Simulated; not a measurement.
# Sr16N8Cl8, r2SCAN: a self-consistent calculation at fixed positions

Program: an electronic-structure code (development build), plane waves with its own PAW datasets. The cell is a slab in vacuum. It was generated, and needn't be a real material.

## Input

Lengths are in Å, energies in eV and positions fractional. Keys for the starting density, mixing and convergence are left out.

```yaml
crystal:
  lattice:
    - [7.55477, 0.0, 0.0]
    - [-0.931338, -3.702797, 0.0]
    - [0.0, 0.0, 34.369424]
  atoms:
    - { symbol: Sr, position: [0.670196, 0.406402, 0.03333] }
    - { symbol: Sr, position: [0.567229, 0.828659, 0.130195] }
    - { symbol: Sr, position: [0.502055, 0.262223, 0.227944] }
    - { symbol: Sr, position: [0.430132, 0.715862, 0.320582] }
    - { symbol: Sr, position: [0.366994, 0.121512, 0.416648] }
    - { symbol: Sr, position: [0.308991, 0.62586, 0.514698] }
    - { symbol: Sr, position: [0.254274, 0.009219, 0.607599] }
    - { symbol: Sr, position: [0.186266, 0.497203, 0.705848] }
    - { symbol: Sr, position: [0.246169, 0.183182, 0.085513] }
    - { symbol: Sr, position: [0.195292, 0.623782, 0.185299] }
    - { symbol: Sr, position: [0.115181, 0.07696, 0.277326] }
    - { symbol: Sr, position: [0.065145, 0.547549, 0.374138] }
    - { symbol: Sr, position: [0.94675, 0.919221, 0.474826] }
    - { symbol: Sr, position: [0.907006, 0.43461, 0.561471] }
    - { symbol: Sr, position: [0.846915, 0.844793, 0.664355] }
    - { symbol: Sr, position: [0.781227, 0.248967, 0.75857] }
    - { symbol: "N", position: [0.464027, 0.766054, 0.064384] }
    - { symbol: "N", position: [0.402616, 0.212676, 0.154262] }
    - { symbol: "N", position: [0.315522, 0.617487, 0.24939] }
    - { symbol: "N", position: [0.24297, 0.110902, 0.351165] }
    - { symbol: "N", position: [0.182165, 0.597162, 0.442765] }
    - { symbol: "N", position: [0.103398, 0.948084, 0.543146] }
    - { symbol: "N", position: [0.036974, 0.438591, 0.637513] }
    - { symbol: "N", position: [0.960441, 0.835798, 0.733052] }
    - { symbol: Cl, position: [0.984548, 0.027172, 0.0083] }
    - { symbol: Cl, position: [0.935071, 0.541404, 0.104525] }
    - { symbol: Cl, position: [0.868856, 0.945887, 0.203682] }
    - { symbol: Cl, position: [0.808555, 0.353364, 0.297756] }
    - { symbol: Cl, position: [0.709547, 0.841285, 0.393738] }
    - { symbol: Cl, position: [0.651307, 0.27487, 0.49457] }
    - { symbol: Cl, position: [0.567809, 0.736115, 0.587409] }
    - { symbol: Cl, position: [0.493252, 0.168289, 0.685574] }
kpoints:
  mp_grid: { grid: [3, 5, 1], shift: [0.0, 0.0, 0.0] }
magnetization:
  spin_polarized: false
scf:
  occupations: { method: fermi_dirac }
  lower_state_search: "off"
hamiltonian:
  pseudopotentials: { kind: paw }
  xc: r2scan
basis:
  ecutwfc: 500
```

## Result

- Free energy: -68675.7406 eV per cell, -2146.1169 eV per atom (its zero depends on the PAW datasets)
- Energy extrapolated to zero smearing: -68675.6586 eV per cell
- Valence electrons: 256
- k-points at the start of the run: 8
- Spin: not polarised

Electrons near each atom are the smooth valence density's integral over a sphere (radii in Å: Sr 1.40, N 1.02, Cl 1.28). The spheres may overlap, only waves up to 11 Å⁻¹ are summed, and the values aren't ionic charges.

| Atom | Electrons |
|---|---|
| Sr 1 | 8.01 |
| Sr 2 | 8.28 |
| Sr 3 | 8.21 |
| Sr 4 | 8.14 |
| Sr 5 | 8.23 |
| Sr 6 | 8.14 |
| Sr 7 | 8.13 |
| Sr 8 | 8.10 |
| Sr 9 | 8.09 |
| Sr 10 | 8.17 |
| Sr 11 | 8.15 |
| Sr 12 | 8.22 |
| Sr 13 | 8.09 |
| Sr 14 | 8.23 |
| Sr 15 | 8.16 |
| Sr 16 | 8.10 |
| N 17 | 4.68 |
| N 18 | 4.78 |
| N 19 | 4.85 |
| N 20 | 4.83 |
| N 21 | 4.74 |
| N 22 | 4.83 |
| N 23 | 4.71 |
| N 24 | 4.70 |
| Cl 25 | 6.20 |
| Cl 26 | 6.24 |
| Cl 27 | 6.24 |
| Cl 28 | 6.25 |
| Cl 29 | 6.23 |
| Cl 30 | 6.28 |
| Cl 31 | 6.26 |
| Cl 32 | 6.25 |

Long-wave Fourier components of the smooth valence density, as the integral over the cell of the density times exp(-iG·r), in electrons:

| h k l | d, Å | Re | Im |
|---|---|---|---|
| 0 0 1 | 34.369 | -52.5 | -46.0 |
| 0 0 2 | 17.185 | -6.66 | -50.6 |
| 0 0 3 | 11.457 | 14.4 | -20.9 |
| 0 0 4 | 8.592 | 8.14 | -2.89 |
| 1 0 0 | 7.327 | 12.0 | -19.8 |
| 1 0 1 | 7.166 | -35.9 | 32.2 |
| 1 0 -1 | 7.166 | 7.24 | -4.29 |
| 0 0 5 | 6.874 | -8.92 | -1.52 |
| 1 0 2 | 6.740 | 1.59 | 5.81 |
| 1 0 -2 | 6.740 | 1.40 | 0.75 |
| 1 0 3 | 6.172 | 15.3 | 2.31 |
| 1 0 -3 | 6.172 | 1.13 | 0.21 |
| 0 0 6 | 5.728 | -6.16 | -16.7 |
| 1 0 4 | 5.575 | 15.4 | 16.8 |

This state isn't known to be the ground state.
